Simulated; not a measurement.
# Cu4O8YBa2, PBE +U: a self-consistent calculation at fixed positions

Program: an electronic-structure code (development build), plane waves with its own PAW datasets. The cell matches entry 1540332 of the Crystallography Open Database, at 0.994 times its volume per atom.

## Input

Lengths are in Å, energies in eV and positions fractional. Keys for the starting density, mixing and convergence are left out.

```yaml
crystal:
  lattice:
    - [-3.84722516, 0.0, 0.0]
    - [0.0, -1.93058885, 13.35710108]
    - [0.0, 1.93058885, 13.35710108]
  atoms:
    - { symbol: Cu, position: [0.0, 0.0668, 0.0668], spin: 1.0 }
    - { symbol: Cu, position: [0.0, 0.9332, 0.9332], spin: 1.0 }
    - { symbol: O, position: [0.0, 0.5538, 0.5538] }
    - { symbol: O, position: [0.0, 0.4462, 0.4462] }
    - { symbol: Cu, position: [0.0, 0.21316, 0.21316], spin: 1.0 }
    - { symbol: Cu, position: [0.0, 0.78684, 0.78684], spin: 1.0 }
    - { symbol: "Y", position: [0.5, 0.0, 0.0] }
    - { symbol: O, position: [0.0, 0.14375, 0.14375] }
    - { symbol: O, position: [0.0, 0.85625, 0.85625] }
    - { symbol: O, position: [0.5, 0.05418, 0.05418] }
    - { symbol: O, position: [0.5, 0.94582, 0.94582] }
    - { symbol: O, position: [0.0, 0.71619, 0.71619] }
    - { symbol: O, position: [0.0, 0.28381, 0.28381] }
    - { symbol: Ba, position: [0.5, 0.63154, 0.63154] }
    - { symbol: Ba, position: [0.5, 0.36846, 0.36846] }
kpoints:
  mp_grid: { grid: [5, 5, 5], shift: [0.5, 0.5, 0.5] }
magnetization:
  spin_polarized: true
scf:
  occupations: { method: fermi_dirac }
hamiltonian:
  pseudopotentials: { kind: paw }
  xc: pbe
  hubbard:
    projectors: all-electron-ortho-atomic
    sites: [{ species: Cu, l: d, u_eff: 4.72 }]
basis:
  ecutwfc: 420
```

## Result

- Free energy: -46769.2345 eV per cell, -3117.9490 eV per atom (its zero depends on the PAW datasets)
- Energy extrapolated to zero smearing: -46769.1895 eV per cell
- Valence electrons: 155
- k-points at the start of the run: 27
- Spin: collinear
- Total spin moment of the cell: about 0.4 μB

Electrons near each atom are the smooth valence density's integral over a sphere (radii in Å: Cu 1.40, O 0.95, Y 1.40, Ba 1.40). The spheres may overlap, only waves up to 11 Å⁻¹ are summed, and the values aren't ionic charges. The spin moments are the program's own, from other spheres that don't overlap.

| Atom | Electrons | Spin moment, μB |
|---|---|---|
| Cu 1 | 19.52 | -0.01 |
| Cu 2 | 19.52 | -0.01 |
| O 3 | 5.61 | -0.01 |
| O 4 | 5.61 | -0.01 |
| Cu 5 | 19.39 | 0.18 |
| Cu 6 | 19.39 | 0.18 |
| Y 7 | 13.11 | 0.00 |
| O 8 | 5.68 | 0.01 |
| O 9 | 5.68 | 0.01 |
| O 10 | 6.32 | 0.00 |
| O 11 | 6.32 | 0.00 |
| O 12 | 5.63 | 0.04 |
| O 13 | 5.63 | 0.04 |
| Ba 14 | 7.43 | 0.00 |
| Ba 15 | 7.43 | 0.00 |

Long-wave Fourier components of the smooth valence density, as its integral over the cell times exp(-iG·r), in electrons:

| h k l | d, Å | Re | Im |
|---|---|---|---|
| 0 1 1 | 13.357 | 5.31 | 0.00 |
| 0 2 2 | 6.679 | 13.4 | 0.00 |
| 0 3 3 | 4.452 | -28.2 | 0.00 |
| 1 0 0 | 3.847 | 67.9 | 0.00 |
| 0 0 1 | 3.821 | 40.1 | 0.00 |
| 0 1 0 | 3.821 | 40.1 | 0.00 |
| 1 1 1 | 3.697 | -23.7 | 0.00 |
| 1 -1 -1 | 3.697 | -23.7 | 0.00 |
| 0 1 2 | 3.542 | -0.10 | 0.00 |
| 0 2 1 | 3.542 | -0.10 | 0.00 |
| 0 4 4 | 3.339 | -37.2 | 0.00 |
| 1 2 2 | 3.334 | 14.9 | 0.00 |
| 1 -2 -2 | 3.334 | 14.9 | 0.00 |
| 0 2 3 | 3.130 | 11.9 | 0.00 |

This state isn't known to be the ground state.
